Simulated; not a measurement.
# KFe2Ni2O8, r2SCAN: a self-consistent calculation at fixed positions

Program: an electronic-structure code (development build), plane waves with its own PAW datasets. The cell is a known structure type with other elements put in, at an estimated volume. It was generated, and needn't be a real material.

## Input

Lengths are in Å, energies in eV and positions fractional. Keys for the starting density, mixing and convergence are left out.

```yaml
crystal:
  lattice:
    - [2.49034769, 4.31340673, 0.0]
    - [-2.49034769, 4.31340673, 0.0]
    - [0.0, -2.87560449, 7.3593973]
  atoms:
    - { symbol: K, position: [0.0, 0.0, 0.0] }
    - { symbol: Fe, position: [0.42458, 0.42458, 0.27374] }
    - { symbol: Fe, position: [0.57542, 0.57542, 0.72626] }
    - { symbol: Ni, position: [0.16972, 0.16972, 0.50916] }
    - { symbol: Ni, position: [0.83028, 0.83028, 0.49084] }
    - { symbol: O, position: [0.3507, 0.3507, 0.0521] }
    - { symbol: O, position: [0.6493, 0.6493, 0.9479] }
    - { symbol: O, position: [0.8775, 0.5655, 0.6585] }
    - { symbol: O, position: [0.2155, 0.8775, 0.6585] }
    - { symbol: O, position: [0.5655, 0.2155, 0.6585] }
    - { symbol: O, position: [0.1225, 0.4345, 0.3415] }
    - { symbol: O, position: [0.7845, 0.1225, 0.3415] }
    - { symbol: O, position: [0.4345, 0.7845, 0.3415] }
kpoints:
  mp_grid: { grid: [4, 4, 3], shift: [0.5, 0.5, 0.0] }
magnetization:
  spin_polarized: false
scf:
  occupations: { method: gaussian, width: 0.0115 }
  lower_state_search: "off"
hamiltonian:
  pseudopotentials: { kind: paw }
  xc: r2scan
basis:
  ecutwfc: 500
```

## Result

- Free energy: -26746.6796 eV per cell, -2057.4369 eV per atom (its zero depends on the PAW datasets)
- Energy extrapolated to zero smearing: -26746.6788 eV per cell
- Valence electrons: 125
- k-points at the start of the run: 24
- Spin: not polarised

Electrons near each atom are the smooth valence density's integral over a sphere (radii in Å: K 1.40, Fe 1.40, Ni 1.38, O 0.95). The spheres may overlap, only waves up to 11 Å⁻¹ are summed, and the values aren't ionic charges.

| Atom | Electrons |
|---|---|
| K 1 | 7.83 |
| Fe 2 | 18.22 |
| Fe 3 | 18.22 |
| Ni 4 | 17.79 |
| Ni 5 | 17.79 |
| O 6 | 5.62 |
| O 7 | 5.62 |
| O 8 | 5.68 |
| O 9 | 5.68 |
| O 10 | 5.68 |
| O 11 | 5.68 |
| O 12 | 5.68 |
| O 13 | 5.68 |

Long-wave Fourier components of the smooth valence density, as its integral over the cell times exp(-iG·r), in electrons:

| h k l | d, Å | Re | Im |
|---|---|---|---|
| 0 0 1 | 7.359 | -38.0 | 0.00 |
| 0 1 0 | 4.233 | -7.98 | 0.00 |
| 1 0 0 | 4.233 | -7.97 | 0.00 |
| 1 1 -1 | 4.233 | -7.97 | 0.00 |
| 0 1 -1 | 4.018 | 3.01 | 0.00 |
| 1 0 -1 | 4.018 | 3.01 | 0.00 |
| 1 1 0 | 4.018 | 3.01 | 0.00 |
| 0 0 2 | 3.680 | 6.99 | 0.00 |
| 0 1 1 | 3.399 | -23.1 | 0.00 |
| 1 0 1 | 3.399 | -23.1 | 0.00 |
| 1 1 -2 | 3.399 | -23.1 | 0.00 |
| 0 1 -2 | 3.086 | 36.4 | 0.00 |
| 1 0 -2 | 3.086 | 36.4 | 0.00 |
| 1 1 1 | 3.086 | 36.4 | 0.00 |

This state isn't known to be the ground state.
